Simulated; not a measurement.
# Fe4O4Cl4, r2SCAN +U: a self-consistent calculation at fixed positions

Program: an electronic-structure code (development build), plane waves with its own PAW datasets. The cell matches entry 1010309 of the Crystallography Open Database, at 1.002 times its volume per atom.

## Input

Lengths are in Å, energies in eV and positions fractional. Keys for the starting density, mixing and convergence are left out.

```yaml
crystal:
  lattice:
    - [3.75278215, 0.0, 3.30244829]
    - [0.0, 7.95589816, 0.0]
    - [3.75278215, 0.0, -3.30244829]
  atoms:
    - { symbol: Fe, position: [0.25, 0.097, 0.75] }
    - { symbol: Fe, position: [0.75, 0.097, 0.25] }
    - { symbol: Fe, position: [0.25, 0.903, 0.25] }
    - { symbol: Fe, position: [0.75, 0.903, 0.75] }
    - { symbol: O, position: [0.0, 0.917, 0.0] }
    - { symbol: O, position: [0.5, 0.917, 0.5] }
    - { symbol: O, position: [0.0, 0.083, 0.5] }
    - { symbol: O, position: [0.5, 0.083, 0.0] }
    - { symbol: Cl, position: [0.0, 0.305, 0.0] }
    - { symbol: Cl, position: [0.5, 0.305, 0.5] }
    - { symbol: Cl, position: [0.0, 0.695, 0.5] }
    - { symbol: Cl, position: [0.5, 0.695, 0.0] }
kpoints:
  mp_grid: { grid: [4, 3, 4], shift: [0.0, 0.0, 0.0] }
magnetization:
  spin_polarized: true
scf:
  occupations: { method: fermi_dirac }
hamiltonian:
  pseudopotentials: { kind: paw }
  xc: r2scan
  hubbard: { projectors: atomic, sites: [{ species: Fe, l: d, u_eff: 6.42 }] }
basis:
  ecutwfc: 500
```

## Result

- Free energy: -24546.1759 eV per cell, -2045.5147 eV per atom (its zero depends on the PAW datasets)
- Energy extrapolated to zero smearing: -24546.1759 eV per cell
- Valence electrons: 116
- k-points at the start of the run: 26 (the crystal's symmetry wasn't imposed)
- Spin: collinear
- Total spin moment of the cell: about 0.0 μB

Electrons near each atom are the smooth valence density's integral over a sphere (radii in Å: Fe 1.40, O 0.95, Cl 1.28). The spheres may overlap, only waves up to 11 Å⁻¹ are summed, and the values aren't ionic charges. The spin moments are the program's own, from other spheres that don't overlap.

| Atom | Electrons | Spin moment, μB |
|---|---|---|
| Fe 1 | 15.79 | 3.84 |
| Fe 2 | 15.79 | -3.84 |
| Fe 3 | 15.79 | 3.84 |
| Fe 4 | 15.79 | -3.84 |
| O 5 | 5.81 | 0.00 |
| O 6 | 5.81 | 0.00 |
| O 7 | 5.81 | 0.00 |
| O 8 | 5.81 | 0.00 |
| Cl 9 | 6.30 | 0.00 |
| Cl 10 | 6.30 | 0.00 |
| Cl 11 | 6.30 | 0.00 |
| Cl 12 | 6.30 | 0.00 |

Long-wave Fourier components of the smooth valence density, as its integral over the cell times exp(-iG·r), in electrons:

| h k l | d, Å | Re | Im |
|---|---|---|---|
| 0 1 0 | 7.956 | 60.2 | 0.00 |
| 0 2 0 | 3.978 | 12.9 | 0.00 |
| 1 1 1 | 3.394 | 0.00 | -32.7 |
| 1 -1 1 | 3.394 | 0.00 | 32.7 |
| 1 1 -1 | 3.050 | 0.00 | 21.1 |
| 1 -1 -1 | 3.050 | 0.00 | -21.1 |
| 1 2 1 | 2.730 | 0.00 | -17.5 |
| 1 -2 1 | 2.730 | 0.00 | 17.5 |
| 0 3 0 | 2.652 | -0.67 | 0.00 |
| 1 2 -1 | 2.541 | 0.00 | 58.2 |
| 1 -2 -1 | 2.541 | 0.00 | -58.2 |
| 0 0 2 | 2.479 | -13.8 | 0.00 |
| 2 0 0 | 2.479 | -13.8 | 0.00 |
| 0 1 2 | 2.367 | -21.3 | 0.00 |

This state isn't known to be the ground state.
